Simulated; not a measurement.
# As2Be2Hf2, r2SCAN: a self-consistent calculation at fixed positions

Program: an electronic-structure code (development build), plane waves with its own PAW datasets. The cell is a known structure type with other elements put in, then strained and with its atoms displaced. It was generated, and needn't be a real material.

## Input

Lengths are in Å, energies in eV and positions fractional. Keys for the starting density, mixing and convergence are left out.

```yaml
crystal:
  lattice:
    - [3.790608, -0.091158, -0.032485]
    - [-1.974249, 3.476131, 0.001516]
    - [-0.073059, -0.038244, 8.963064]
  atoms:
    - { symbol: As, position: [0.330235, 0.634739, 0.243122] }
    - { symbol: As, position: [0.660983, 0.335599, 0.754476] }
    - { symbol: Be, position: [0.335024, 0.680932, 0.747873] }
    - { symbol: Be, position: [0.665495, 0.318735, 0.244814] }
    - { symbol: Hf, position: [0.997779, 0.002453, 0.004254] }
    - { symbol: Hf, position: [0.981853, 0.002636, 0.51293] }
kpoints:
  mp_grid: { grid: [6, 5, 2], shift: [0.5, 0.0, 0.0] }
magnetization:
  spin_polarized: false
scf:
  occupations: { method: fermi_dirac }
  lower_state_search: "off"
hamiltonian:
  pseudopotentials: { kind: paw }
  xc: r2scan
basis:
  ecutwfc: 500
```

## Result

- Free energy: -41382.0638 eV per cell, -6897.0106 eV per atom (its zero depends on the PAW datasets)
- Energy extrapolated to zero smearing: -41382.0000 eV per cell
- Valence electrons: 86
- k-points at the start of the run: 30
- Spin: not polarised

Electrons near each atom are the smooth valence density's integral over a sphere (radii in Å: As 1.40, Be 1.31, Hf 1.40). The spheres may overlap, only waves up to 11 Å⁻¹ are summed, and the values aren't ionic charges.

| Atom | Electrons |
|---|---|
| As 1 | 14.26 |
| As 2 | 14.27 |
| Be 3 | 2.05 |
| Be 4 | 2.04 |
| Hf 5 | 23.62 |
| Hf 6 | 23.59 |

Long-wave Fourier components of the smooth valence density, as its integral over the cell times exp(-iG·r), in electrons:

| h k l | d, Å | Re | Im |
|---|---|---|---|
| 0 0 1 | 8.962 | 1.12 | 1.35 |
| 0 0 2 | 4.481 | 15.3 | -5.07 |
| 0 1 0 | 3.428 | 23.8 | -1.81 |
| 1 -1 0 | 3.383 | 27.4 | 3.56 |
| 1 0 0 | 3.251 | 24.6 | 2.01 |
| 0 1 -1 | 3.211 | -16.0 | -2.50 |
| 0 1 1 | 3.192 | 15.2 | 2.63 |
| 1 -1 -1 | 3.176 | -17.9 | -1.37 |
| 1 -1 1 | 3.154 | 17.7 | -1.95 |
| 1 0 -1 | 3.075 | 16.5 | -2.32 |
| 1 0 1 | 3.037 | -16.8 | -1.39 |
| 0 0 3 | 2.987 | -1.73 | 2.76 |
| 0 1 -2 | 2.735 | 42.6 | 3.75 |
| 1 -1 -2 | 2.714 | 38.1 | 5.49 |

This state isn't known to be the ground state.
